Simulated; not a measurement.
# Ba2Fe2Pd6, a composed functional: a self-consistent calculation at fixed positions

Program: an electronic-structure code (development build), plane waves with its own PAW datasets. The cell is a known structure type with other elements put in, at an estimated volume. It was generated, and needn't be a real material.

## Input

Lengths are in Å, energies in eV and positions fractional. Keys for the starting density, mixing and convergence are left out.

```yaml
crystal:
  lattice:
    - [6.184814, 0.0, 0.0]
    - [-3.092407, 5.35621, 0.0]
    - [0.0, 0.0, 4.868981]
  atoms:
    - { symbol: Ba, position: [0.33333, 0.66667, 0.24064] }
    - { symbol: Ba, position: [0.66667, 0.33333, 0.74064] }
    - { symbol: Fe, position: [0.0, 0.0, 0.99046] }
    - { symbol: Fe, position: [0.0, 0.0, 0.49046] }
    - { symbol: Pd, position: [0.16846, 0.33692, 0.73768] }
    - { symbol: Pd, position: [0.66308, 0.83154, 0.74047] }
    - { symbol: Pd, position: [0.16846, 0.83154, 0.74047] }
    - { symbol: Pd, position: [0.83154, 0.66308, 0.24047] }
    - { symbol: Pd, position: [0.33692, 0.16846, 0.24047] }
    - { symbol: Pd, position: [0.83154, 0.16846, 0.24047] }
kpoints:
  mp_grid: { grid: [2, 2, 3], shift: [0, 0, 0] }
magnetization:
  spin_polarized: false
scf:
  occupations: { method: gaussian, width: 0.0496 }
hamiltonian:
  pseudopotentials: { kind: paw }
  xc:
    exchange: pbe
    correlation: pbe
    exx: { coeff: 0.195, omega: 0.138 }
basis:
  ecutwfc: 420
```

## Result

The hybrid ran on the mesh above. Its free energy and density were then corrected to a 4×4×4 mesh, by adding the change that a PBE run showed between the two meshes.

- Free energy: -62703.9324 eV per cell, -6270.3932 eV per atom (its zero depends on the PAW datasets)
- Valence electrons: 160
- k-points at the start of the run: 6
- Spin: not polarised

Electrons near each atom are the smooth valence density's integral over a sphere (radii in Å: Ba 1.40, Fe 1.40, Pd 1.40). The spheres may overlap, only waves up to 11 Å⁻¹ are summed, and the values aren't ionic charges.

| Atom | Electrons |
|---|---|
| Ba 1 | 7.57 |
| Ba 2 | 7.57 |
| Fe 3 | 17.69 |
| Fe 4 | 17.71 |
| Pd 5 | 17.75 |
| Pd 6 | 17.75 |
| Pd 7 | 17.75 |
| Pd 8 | 17.75 |
| Pd 9 | 17.75 |
| Pd 10 | 17.75 |

Long-wave Fourier components of the smooth valence density, as its integral over the cell times exp(-iG·r), in electrons:

| h k l | d, Å | Re | Im |
|---|---|---|---|
| 0 1 0 | 5.356 | 36.1 | 0.00 |
| 1 0 0 | 5.356 | 36.1 | 0.00 |
| 1 -1 0 | 5.356 | 36.1 | 0.00 |
| 0 0 1 | 4.869 | -0.26 | -0.02 |
| 0 1 1 | 3.603 | -15.4 | -0.73 |
| 0 1 -1 | 3.603 | 15.6 | -0.75 |
| 1 0 1 | 3.603 | 15.3 | 1.13 |
| 1 0 -1 | 3.603 | -15.6 | 1.15 |
| 1 -1 1 | 3.603 | -15.6 | -1.15 |
| 1 -1 -1 | 3.603 | 15.3 | -1.13 |
| 1 1 0 | 3.092 | 6.49 | 0.00 |
| 1 -2 0 | 3.092 | 6.49 | 0.00 |
| 2 -1 0 | 3.092 | 6.48 | 0.00 |
| 0 2 0 | 2.678 | -13.0 | 0.00 |

This state isn't known to be the ground state.
